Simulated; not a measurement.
# W2C2, a composed functional: a self-consistent calculation at fixed positions

Program: an electronic-structure code (development build), plane waves with its own PAW datasets. The cell is strained, with displaced atoms. It was generated, and needn't be a real material.

## Input

Lengths are in Å, energies in eV and positions fractional. Keys for the starting density, mixing and convergence are left out.

```yaml
crystal:
  lattice:
    - [1.378226, 2.419219, -0.003711]
    - [-1.440587, 2.451039, 2.771803]
    - [1.483736, -2.48432, 2.823406]
  atoms:
    - { symbol: W, position: [0.999297, 0.000622, 0.991178] }
    - { symbol: W, position: [0.995875, 0.490927, 0.498982] }
    - { symbol: C, position: [0.665552, 0.091071, 0.410201] }
    - { symbol: C, position: [0.663803, 0.593447, 0.940219] }
kpoints:
  mp_grid: { grid: [7, 5, 5], shift: [0.0, 0.5, 0.5] }
magnetization:
  spin_polarized: false
scf:
  occupations: { method: fermi_dirac }
  lower_state_search: "off"
hamiltonian:
  pseudopotentials: { kind: paw }
  xc: { exchange: { pbe: 0.17, rpbe: 0.83 }, correlation: pbe }
basis:
  ecutwfc: 420
```

## Result

- Free energy: -21294.5837 eV per cell, -5323.6459 eV per atom (its zero depends on the PAW datasets)
- Energy extrapolated to zero smearing: -21294.5715 eV per cell
- Valence electrons: 36
- k-points at the start of the run: 88
- Spin: not polarised

Electrons near each atom are the smooth valence density's integral over a sphere (radii in Å: W 1.40, C 1.06). The spheres may overlap, only waves up to 11 Å⁻¹ are summed, and the values aren't ionic charges.

| Atom | Electrons |
|---|---|
| W 1 | 13.33 |
| W 2 | 13.27 |
| C 3 | 4.26 |
| C 4 | 4.26 |

Long-wave Fourier components of the smooth valence density, as its integral over the cell times exp(-iG·r), in electrons:

| h k l | d, Å | Re | Im |
|---|---|---|---|
| 0 0 1 | 3.757 | 0.24 | -0.04 |
| 0 1 0 | 3.686 | 0.04 | -0.51 |
| 0 1 1 | 2.797 | 9.12 | 1.31 |
| 1 0 -1 | 2.495 | -0.40 | -0.43 |
| 0 1 -1 | 2.492 | 9.60 | 3.18 |
| 1 1 0 | 2.490 | 0.01 | -0.48 |
| 1 1 -1 | 2.442 | 9.31 | -3.01 |
| 1 0 0 | 2.419 | 9.10 | 3.21 |
| 0 0 2 | 1.879 | 8.03 | 2.14 |
| 1 0 -2 | 1.850 | 7.28 | 1.58 |
| 0 2 0 | 1.843 | 7.22 | -1.54 |
| 1 1 1 | 1.836 | 7.19 | -1.38 |
| 1 2 0 | 1.829 | 7.48 | 2.04 |
| 1 -1 -1 | 1.823 | 7.47 | -1.82 |

This state isn't known to be the ground state.
